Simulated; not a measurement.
# HfF6Rb2, r2SCAN: a self-consistent calculation at fixed positions

Program: an electronic-structure code (development build), plane waves with its own PAW datasets. The cell is strained, with displaced atoms. It was generated, and needn't be a real material.

## Input

Lengths are in Å, energies in eV and positions fractional. Keys for the starting density, mixing and convergence are left out.

```yaml
crystal:
  lattice:
    - [6.114709, -0.032306, -0.165616]
    - [-3.085333, 5.436842, 0.123303]
    - [-0.130003, 0.036705, 5.014424]
  atoms:
    - { symbol: Hf, position: [0.008877, 0.03691, 0.021952] }
    - { symbol: F, position: [0.197112, 0.846991, 0.188239] }
    - { symbol: F, position: [0.199308, 0.324865, 0.244259] }
    - { symbol: F, position: [0.660246, 0.805032, 0.207505] }
    - { symbol: F, position: [0.832232, 0.179791, 0.805636] }
    - { symbol: F, position: [0.315804, 0.138595, 0.783865] }
    - { symbol: F, position: [0.823355, 0.703243, 0.849215] }
    - { symbol: Rb, position: [0.316497, 0.678297, 0.658482] }
    - { symbol: Rb, position: [0.688826, 0.327602, 0.310947] }
kpoints:
  mp_grid: { grid: [4, 4, 4], shift: [0.0, 0.0, 0.0] }
magnetization:
  spin_polarized: false
scf:
  occupations: { method: gaussian, width: 0.1874 }
  lower_state_search: "off"
hamiltonian:
  pseudopotentials: { kind: paw }
  xc: r2scan
basis:
  ecutwfc: 500
```

## Result

- Free energy: -27162.2460 eV per cell, -3018.0273 eV per atom (its zero depends on the PAW datasets)
- Energy extrapolated to zero smearing: -27162.2460 eV per cell
- Valence electrons: 86
- k-points at the start of the run: 36
- Spin: not polarised

Electrons near each atom are the smooth valence density's integral over a sphere (radii in Å: Hf 1.40, F 0.96, Rb 1.40). The spheres may overlap, only waves up to 11 Å⁻¹ are summed, and the values aren't ionic charges.

| Atom | Electrons |
|---|---|
| Hf 1 | 24.30 |
| F 2 | 6.73 |
| F 3 | 6.78 |
| F 4 | 6.72 |
| F 5 | 6.77 |
| F 6 | 6.73 |
| F 7 | 6.76 |
| Rb 8 | 7.45 |
| Rb 9 | 7.45 |

Long-wave Fourier components of the smooth valence density, as its integral over the cell times exp(-iG·r), in electrons:

| h k l | d, Å | Re | Im |
|---|---|---|---|
| 0 1 0 | 5.420 | 23.6 | -3.73 |
| 1 -1 0 | 5.344 | 21.8 | 3.24 |
| 1 0 0 | 5.299 | 20.9 | -2.48 |
| 0 0 1 | 5.009 | 27.4 | -4.59 |
| 1 -1 -1 | 3.756 | 22.0 | 4.25 |
| 1 0 -1 | 3.713 | 24.8 | 3.09 |
| 0 1 1 | 3.705 | 24.1 | -1.36 |
| 0 1 -1 | 3.652 | 22.2 | -1.57 |
| 1 0 1 | 3.571 | 20.8 | 1.92 |
| 1 -1 1 | 3.561 | 25.2 | -3.50 |
| 1 -2 0 | 3.123 | 14.1 | 2.13 |
| 1 1 0 | 3.097 | 14.5 | -8.31 |
| 2 -1 0 | 3.054 | 13.6 | 2.83 |
| 0 2 0 | 2.710 | -7.32 | -6.68 |

This state isn't known to be the ground state.
